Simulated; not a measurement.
# Mn4O8, a composed functional: a self-consistent calculation at fixed positions

Program: an electronic-structure code (development build), plane waves with its own PAW datasets. The cell is a slab in vacuum. It was generated, and needn't be a real material.

## Input

Lengths are in Å, energies in eV and positions fractional. Keys for the starting density, mixing and convergence are left out.

```yaml
crystal:
  lattice:
    - [2.87729, 0.0, 0.0]
    - [0.030606, 4.788174, 0.0]
    - [0.0, 0.0, 25.59781672]
  atoms:
    - { symbol: Mn, position: [0.170042, 0.00426, 0.33205957] }
    - { symbol: Mn, position: [0.638868, 0.618718, 0.41690398] }
    - { symbol: Mn, position: [0.196527, 0.484464, 0.52046559] }
    - { symbol: Mn, position: [0.734423, 0.957043, 0.60517775] }
    - { symbol: O, position: [0.251883, 0.857363, 0.6473609] }
    - { symbol: O, position: [0.694131, 0.287893, 0.4806175] }
    - { symbol: O, position: [0.253158, 0.733027, 0.45472978] }
    - { symbol: O, position: [0.666248, 0.216129, 0.66794043] }
    - { symbol: O, position: [0.217245, 0.328843, 0.37409349] }
    - { symbol: O, position: [0.695628, 0.809018, 0.36116527] }
    - { symbol: O, position: [0.180916, 0.115991, 0.58005587] }
    - { symbol: O, position: [0.792363, 0.709389, 0.5475338] }
kpoints:
  mp_grid: { grid: [6, 4, 1], shift: [0.0, 0.0, 0.0] }
magnetization:
  spin_polarized: false
scf:
  occupations: { method: fermi_dirac, width: 0.0426 }
  lower_state_search: "off"
hamiltonian:
  pseudopotentials: { kind: paw }
  xc: { exchange: { b88: 0.13, rpbe: 0.87 }, correlation: lyp }
efield:
  axis: 3
  dipole_correction: true
basis:
  ecutwfc: 420
```

## Result

- Free energy: -20164.0643 eV per cell, -1680.3387 eV per atom (its zero depends on the PAW datasets)
- Energy extrapolated to zero smearing: -20164.0016 eV per cell
- Valence electrons: 108
- k-points at the start of the run: 14
- Spin: not polarised

Electrons near each atom are the smooth valence density's integral over a sphere (radii in Å: Mn 1.40, O 0.95). The spheres may overlap, only waves up to 11 Å⁻¹ are summed, and the values aren't ionic charges.

| Atom | Electrons |
|---|---|
| Mn 1 | 14.95 |
| Mn 2 | 16.30 |
| Mn 3 | 15.24 |
| Mn 4 | 16.64 |
| O 5 | 5.51 |
| O 6 | 5.53 |
| O 7 | 5.81 |
| O 8 | 5.21 |
| O 9 | 5.52 |
| O 10 | 5.81 |
| O 11 | 5.79 |
| O 12 | 5.72 |

Long-wave Fourier components of the smooth valence density, as its integral over the cell times exp(-iG·r), in electrons:

| h k l | d, Å | Re | Im |
|---|---|---|---|
| 0 0 1 | 25.598 | -83.9 | -5.91 |
| 0 0 2 | 12.799 | 30.5 | 4.65 |
| 0 0 3 | 8.533 | 13.8 | 3.12 |
| 0 0 4 | 6.399 | -24.4 | -9.84 |
| 0 0 5 | 5.120 | 8.36 | 9.30 |
| 0 1 0 | 4.788 | 7.60 | 11.1 |
| 0 1 1 | 4.707 | 6.85 | -4.89 |
| 0 1 -1 | 4.707 | -2.47 | -15.2 |
| 0 1 2 | 4.485 | -28.4 | -6.96 |
| 0 1 -2 | 4.485 | -15.9 | 19.8 |
| 0 0 6 | 4.266 | 9.15 | -2.62 |
| 0 1 3 | 4.176 | 38.5 | 20.7 |
| 0 1 -3 | 4.176 | 28.7 | -20.6 |
| 0 1 4 | 3.834 | -30.0 | -25.9 |

This state isn't known to be the ground state.
